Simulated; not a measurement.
# BaC2, PBEsol with spin-orbit coupling: a self-consistent calculation at fixed positions

Program: an electronic-structure code (development build), plane waves with its own PAW datasets. The cell is a known structure type with other elements put in, at an estimated volume. It was generated, and needn't be a real material.

## Input

Lengths are in Å, energies in eV and positions fractional. Keys for the starting density, mixing and convergence are left out.

```yaml
crystal:
  lattice:
    - [0.0, 3.81095, 0.0]
    - [3.81095, 0.0, 0.0]
    - [1.905475, 1.905475, -3.410347]
  atoms:
    - { symbol: Ba, position: [0.0, 0.0, 0.0] }
    - { symbol: C, position: [0.609, 0.609, 0.782] }
    - { symbol: C, position: [0.391, 0.391, 0.218] }
kpoints:
  mp_grid: { grid: [5, 5, 5], shift: [0.0, 0.0, 0.5] }
magnetization:
  noncollinear: true
  spin_orbit: true
scf:
  occupations: { method: fermi_dirac, width: 0.1094 }
hamiltonian:
  pseudopotentials: { kind: paw_fr }
  xc: pbesol
basis:
  ecutwfc: 420
```

## Result

- Free energy: -6357.7294 eV per cell, -2119.2431 eV per atom (its zero depends on the PAW datasets)
- Energy extrapolated to zero smearing: -6357.7105 eV per cell
- Valence electrons: 18
- k-points at the start of the run: 18
- Spin: spinor wavefunctions, with every site's spin moment under 0.01 μB

Electrons near each atom are the smooth valence density's integral over a sphere (radii in Å: Ba 1.40, C 1.06). The spheres may overlap, only waves up to 11 Å⁻¹ are summed, and the values aren't ionic charges.

| Atom | Electrons |
|---|---|
| Ba 1 | 7.57 |
| C 2 | 3.78 |
| C 3 | 3.78 |

Long-wave Fourier components of the smooth valence density, as its integral over the cell times exp(-iG·r), in electrons:

| h k l | d, Å | Re | Im |
|---|---|---|---|
| 0 0 1 | 3.410 | 5.26 | 0.00 |
| 0 1 0 | 3.327 | 0.16 | 0.00 |
| 0 1 1 | 3.327 | 0.16 | 0.00 |
| 1 0 0 | 3.327 | 0.16 | 0.00 |
| 1 0 1 | 3.327 | 0.16 | 0.00 |
| 1 1 1 | 2.695 | 6.95 | 0.00 |
| 1 -1 0 | 2.695 | 6.95 | 0.00 |
| 1 1 0 | 2.114 | 1.74 | 0.00 |
| 1 1 2 | 2.114 | 1.74 | 0.00 |
| 1 -1 1 | 2.114 | 1.74 | 0.00 |
| 1 -1 -1 | 2.114 | 1.74 | 0.00 |
| 0 1 2 | 1.952 | 1.82 | 0.00 |
| 0 1 -1 | 1.952 | 1.82 | 0.00 |
| 1 0 2 | 1.952 | 1.82 | 0.00 |

This state isn't known to be the ground state.
